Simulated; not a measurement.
# O2Si2Ti2, PBEsol +U: a self-consistent calculation at fixed positions

Program: an electronic-structure code (development build), plane waves with its own PAW datasets. The cell is a known structure type with other elements put in, at an estimated volume. It was generated, and needn't be a real material.

## Input

Lengths are in Å, energies in eV and positions fractional. Keys for the starting density, mixing and convergence are left out.

```yaml
crystal:
  lattice:
    - [3.50823891, 0.0, 0.0]
    - [0.0, 3.11441891, 0.0]
    - [0.0, 0.0, 7.45477548]
  atoms:
    - { symbol: O, position: [0.75, 0.75, 0.9446] }
    - { symbol: O, position: [0.25, 0.25, 0.0554] }
    - { symbol: Si, position: [0.25, 0.25, 0.66804] }
    - { symbol: Si, position: [0.75, 0.75, 0.33196] }
    - { symbol: Ti, position: [0.25, 0.75, 0.88068] }
    - { symbol: Ti, position: [0.75, 0.25, 0.11932] }
kpoints:
  mp_grid: { grid: [5, 6, 3], shift: [0.5, 0.5, 0.0] }
magnetization:
  spin_polarized: true
scf:
  occupations: { method: gaussian, width: 0.0922 }
hamiltonian:
  pseudopotentials: { kind: paw }
  xc: pbesol
  hubbard:
    projectors: atomic
    sites: [{ species: Ti, l: d, u_eff: 2.78 }]
    double_counting: amf
basis:
  ecutwfc: 420
```

## Result

- Free energy: -7311.1576 eV per cell, -1218.5263 eV per atom (its zero depends on the PAW datasets)
- Energy extrapolated to zero smearing: -7311.1463 eV per cell
- Valence electrons: 44
- k-points at the start of the run: 18
- Spin: collinear
- Total spin moment of the cell: about 0.1 μB

Electrons near each atom are the smooth valence density's integral over a sphere (radii in Å: O 0.95, Si 1.40, Ti 1.40). The spheres may overlap, only waves up to 11 Å⁻¹ are summed, and the values aren't ionic charges. The spin moments are the program's own, from other spheres that don't overlap.

| Atom | Electrons | Spin moment, μB |
|---|---|---|
| O 1 | 5.92 | 0.00 |
| O 2 | 5.92 | 0.00 |
| Si 3 | 3.35 | 0.01 |
| Si 4 | 3.35 | 0.01 |
| Ti 5 | 12.60 | 0.01 |
| Ti 6 | 12.60 | 0.01 |

Long-wave Fourier components of the smooth valence density, as its integral over the cell times exp(-iG·r), in electrons:

| h k l | d, Å | Re | Im |
|---|---|---|---|
| 0 0 1 | 7.455 | 23.4 | 0.00 |
| 0 0 2 | 3.727 | 6.68 | 0.00 |
| 1 0 1 | 3.174 | 9.54 | 0.00 |
| 1 0 -1 | 3.174 | -9.54 | 0.00 |
| 0 1 1 | 2.874 | -11.0 | 0.00 |
| 0 1 -1 | 2.874 | 11.0 | 0.00 |
| 1 0 2 | 2.555 | 6.81 | 0.00 |
| 1 0 -2 | 2.555 | -6.81 | 0.00 |
| 0 0 3 | 2.485 | -2.80 | 0.00 |
| 0 1 2 | 2.390 | -17.0 | 0.00 |
| 0 1 -2 | 2.390 | 17.0 | 0.00 |
| 1 1 0 | 2.329 | 3.71 | 0.00 |
| 1 -1 0 | 2.329 | -3.71 | 0.00 |
| 1 1 1 | 2.223 | 1.64 | 0.00 |

This state isn't known to be the ground state.
